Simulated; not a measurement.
# Rh3PdAl, a composed functional: a self-consistent calculation at fixed positions

Program: an electronic-structure code (development build), plane waves with its own PAW datasets. The cell is a known structure type with other elements put in, at an estimated volume. It was generated, and needn't be a real material.

## Input

Lengths are in Å, energies in eV and positions fractional. Keys for the starting density, mixing and convergence are left out.

```yaml
crystal:
  lattice:
    - [4.094673, 0.0, 0.0]
    - [0.0, 4.094673, 0.0]
    - [0.0, 0.0, 4.094673]
  atoms:
    - { symbol: Rh, position: [0.0, 0.5, 0.5] }
    - { symbol: Rh, position: [0.5, 0.0, 0.5] }
    - { symbol: Rh, position: [0.5, 0.5, 0.0] }
    - { symbol: Pd, position: [0.0, 0.0, 0.0] }
    - { symbol: Al, position: [0.5, 0.5, 0.5] }
kpoints:
  mp_grid: { grid: [5, 5, 5], shift: [0.5, 0.5, 0.5] }
magnetization:
  spin_polarized: false
scf:
  occupations: { method: fermi_dirac }
  lower_state_search: "off"
hamiltonian:
  pseudopotentials: { kind: paw }
  xc: { exchange: rpw86, correlation: vwn5 }
basis:
  ecutwfc: 420
```

## Result

- Free energy: -27118.2245 eV per cell, -5423.6449 eV per atom (its zero depends on the PAW datasets)
- Energy extrapolated to zero smearing: -27118.0865 eV per cell
- Valence electrons: 72
- k-points at the start of the run: 10
- Spin: not polarised

Electrons near each atom are the smooth valence density's integral over a sphere (radii in Å: Rh 1.40, Pd 1.40, Al 1.40). The spheres may overlap, only waves up to 11 Å⁻¹ are summed, and the values aren't ionic charges.

| Atom | Electrons |
|---|---|
| Rh 1 | 16.71 |
| Rh 2 | 16.71 |
| Rh 3 | 16.71 |
| Pd 4 | 17.22 |
| Al 5 | 6.10 |

Long-wave Fourier components of the smooth valence density, as its integral over the cell times exp(-iG·r), in electrons:

| h k l | d, Å | Re | Im |
|---|---|---|---|
| 0 0 1 | 4.095 | -0.38 | 0.00 |
| 0 1 0 | 4.095 | -0.38 | 0.00 |
| 1 0 0 | 4.095 | -0.38 | 0.00 |
| 0 1 1 | 2.895 | 1.43 | 0.00 |
| 0 1 -1 | 2.895 | 1.43 | 0.00 |
| 1 0 1 | 2.895 | 1.43 | 0.00 |
| 1 0 -1 | 2.895 | 1.43 | 0.00 |
| 1 1 0 | 2.895 | 1.43 | 0.00 |
| 1 -1 0 | 2.895 | 1.43 | 0.00 |
| 1 1 1 | 2.364 | 34.6 | 0.00 |
| 1 1 -1 | 2.364 | 34.6 | 0.00 |
| 1 -1 1 | 2.364 | 34.6 | 0.00 |
| 1 -1 -1 | 2.364 | 34.6 | 0.00 |
| 0 0 2 | 2.047 | 28.5 | 0.00 |

This state isn't known to be the ground state.
